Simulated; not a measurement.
# LuOs2Si2, r2SCAN: a self-consistent calculation at fixed positions

Program: an electronic-structure code (development build), plane waves with its own PAW datasets. The cell is a known structure type with other elements put in, at an estimated volume. It was generated, and needn't be a real material.

## Input

Lengths are in Å, energies in eV and positions fractional. Keys for the starting density, mixing and convergence are left out.

```yaml
crystal:
  lattice:
    - [0.0, 4.11523, 0.0]
    - [4.11523, 0.0, 0.0]
    - [2.057615, 2.057615, -4.687537]
  atoms:
    - { symbol: Lu, position: [0.0, 0.0, 0.0] }
    - { symbol: Os, position: [0.75, 0.25, 0.5] }
    - { symbol: Os, position: [0.25, 0.75, 0.5] }
    - { symbol: Si, position: [0.278, 0.278, 0.444] }
    - { symbol: Si, position: [0.722, 0.722, 0.556] }
kpoints:
  mp_grid: { grid: [5, 5, 4], shift: [0.5, 0.5, 0.5] }
magnetization:
  spin_polarized: false
scf:
  occupations: { method: fermi_dirac }
  lower_state_search: "off"
hamiltonian:
  pseudopotentials: { kind: paw }
  xc: r2scan
basis:
  ecutwfc: 500
```

## Result

- Free energy: -38810.1222 eV per cell, -7762.0244 eV per atom (its zero depends on the PAW datasets)
- Energy extrapolated to zero smearing: -38810.0730 eV per cell
- Valence electrons: 65
- k-points at the start of the run: 30
- Spin: not polarised

Electrons near each atom are the smooth valence density's integral over a sphere (radii in Å: Lu 1.40, Os 1.40, Si 1.40). The spheres may overlap, only waves up to 11 Å⁻¹ are summed, and the values aren't ionic charges.

| Atom | Electrons |
|---|---|
| Lu 1 | 22.95 |
| Os 2 | 16.17 |
| Os 3 | 16.17 |
| Si 4 | 6.03 |
| Si 5 | 6.03 |

Long-wave Fourier components of the smooth valence density, as its integral over the cell times exp(-iG·r), in electrons:

| h k l | d, Å | Re | Im |
|---|---|---|---|
| 0 0 1 | 4.688 | -8.78 | 0.00 |
| 0 1 0 | 3.768 | 18.7 | 0.00 |
| 0 1 1 | 3.768 | 18.7 | 0.00 |
| 1 0 0 | 3.768 | 18.7 | 0.00 |
| 1 0 1 | 3.768 | 18.7 | 0.00 |
| 1 1 1 | 2.910 | 0.93 | 0.00 |
| 1 -1 0 | 2.910 | 0.93 | 0.00 |
| 0 1 2 | 2.489 | 15.6 | 0.00 |
| 0 1 -1 | 2.489 | 15.6 | 0.00 |
| 1 0 2 | 2.489 | 15.6 | 0.00 |
| 1 0 -1 | 2.489 | 15.6 | 0.00 |
| 1 1 0 | 2.472 | 28.7 | 0.00 |
| 1 1 2 | 2.472 | 28.7 | 0.00 |
| 1 -1 1 | 2.472 | 28.7 | 0.00 |

This state isn't known to be the ground state.
